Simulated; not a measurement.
# Pt4N8, a composed functional: a self-consistent calculation at fixed positions

Program: an electronic-structure code (development build), plane waves with its own PAW datasets. The cell is a known structure type with other elements put in, at an estimated volume. It was generated, and needn't be a real material.

## Input

Lengths are in Å, energies in eV and positions fractional. Keys for the starting density, mixing and convergence are left out.

```yaml
crystal:
  lattice:
    - [4.924029, 0.0, 0.0]
    - [0.0, 4.924029, 0.0]
    - [0.0, 0.0, 4.924029]
  atoms:
    - { symbol: Pt, position: [0.0, 0.0, 0.0] }
    - { symbol: Pt, position: [0.5, 0.0, 0.5] }
    - { symbol: Pt, position: [0.5, 0.5, 0.0] }
    - { symbol: Pt, position: [0.0, 0.5, 0.5] }
    - { symbol: "N", position: [0.38, 0.38, 0.38] }
    - { symbol: "N", position: [0.12, 0.62, 0.88] }
    - { symbol: "N", position: [0.88, 0.12, 0.62] }
    - { symbol: "N", position: [0.62, 0.88, 0.12] }
    - { symbol: "N", position: [0.62, 0.62, 0.62] }
    - { symbol: "N", position: [0.88, 0.38, 0.12] }
    - { symbol: "N", position: [0.12, 0.88, 0.38] }
    - { symbol: "N", position: [0.38, 0.12, 0.88] }
kpoints:
  mp_grid: { grid: [4, 4, 4], shift: [0.0, 0.0, 0.0] }
magnetization:
  spin_polarized: false
scf:
  occupations: { method: fermi_dirac, width: 0.0141 }
  lower_state_search: "off"
hamiltonian:
  pseudopotentials: { kind: paw }
  xc:
    exchange: { pbe: { weight: 1.0, kappa: 0.796, mu: 0.1424 } }
    correlation: pbe
basis:
  ecutwfc: 420
```

## Result

- Free energy: -52619.8556 eV per cell, -4384.9880 eV per atom (its zero depends on the PAW datasets)
- Energy extrapolated to zero smearing: -52619.8556 eV per cell
- Valence electrons: 112
- k-points at the start of the run: 11
- Spin: not polarised

Electrons near each atom are the smooth valence density's integral over a sphere (radii in Å: Pt 1.40, N 1.02). The spheres may overlap, only waves up to 11 Å⁻¹ are summed, and the values aren't ionic charges.

| Atom | Electrons |
|---|---|
| Pt 1 | 17.57 |
| Pt 2 | 17.57 |
| Pt 3 | 17.57 |
| Pt 4 | 17.57 |
| N 5 | 4.78 |
| N 6 | 4.78 |
| N 7 | 4.78 |
| N 8 | 4.78 |
| N 9 | 4.78 |
| N 10 | 4.78 |
| N 11 | 4.78 |
| N 12 | 4.78 |

Long-wave Fourier components of the smooth valence density, as its integral over the cell times exp(-iG·r), in electrons:

| h k l | d, Å | Re | Im |
|---|---|---|---|
| 1 1 1 | 2.843 | 31.0 | 0.00 |
| 1 1 -1 | 2.843 | 31.0 | 0.00 |
| 1 -1 1 | 2.843 | 31.0 | 0.00 |
| 1 -1 -1 | 2.843 | 31.0 | 0.00 |
| 0 0 2 | 2.462 | 35.9 | 0.00 |
| 0 2 0 | 2.462 | 35.9 | 0.00 |
| 2 0 0 | 2.462 | 35.9 | 0.00 |
| 0 2 1 | 2.202 | 12.6 | 0.00 |
| 0 2 -1 | 2.202 | -12.6 | 0.00 |
| 1 0 2 | 2.202 | 12.6 | 0.00 |
| 1 0 -2 | 2.202 | -12.6 | 0.00 |
| 2 1 0 | 2.202 | 12.6 | 0.00 |
| 2 -1 0 | 2.202 | -12.6 | 0.00 |
| 1 1 2 | 2.010 | -8.04 | 0.00 |

This state isn't known to be the ground state.
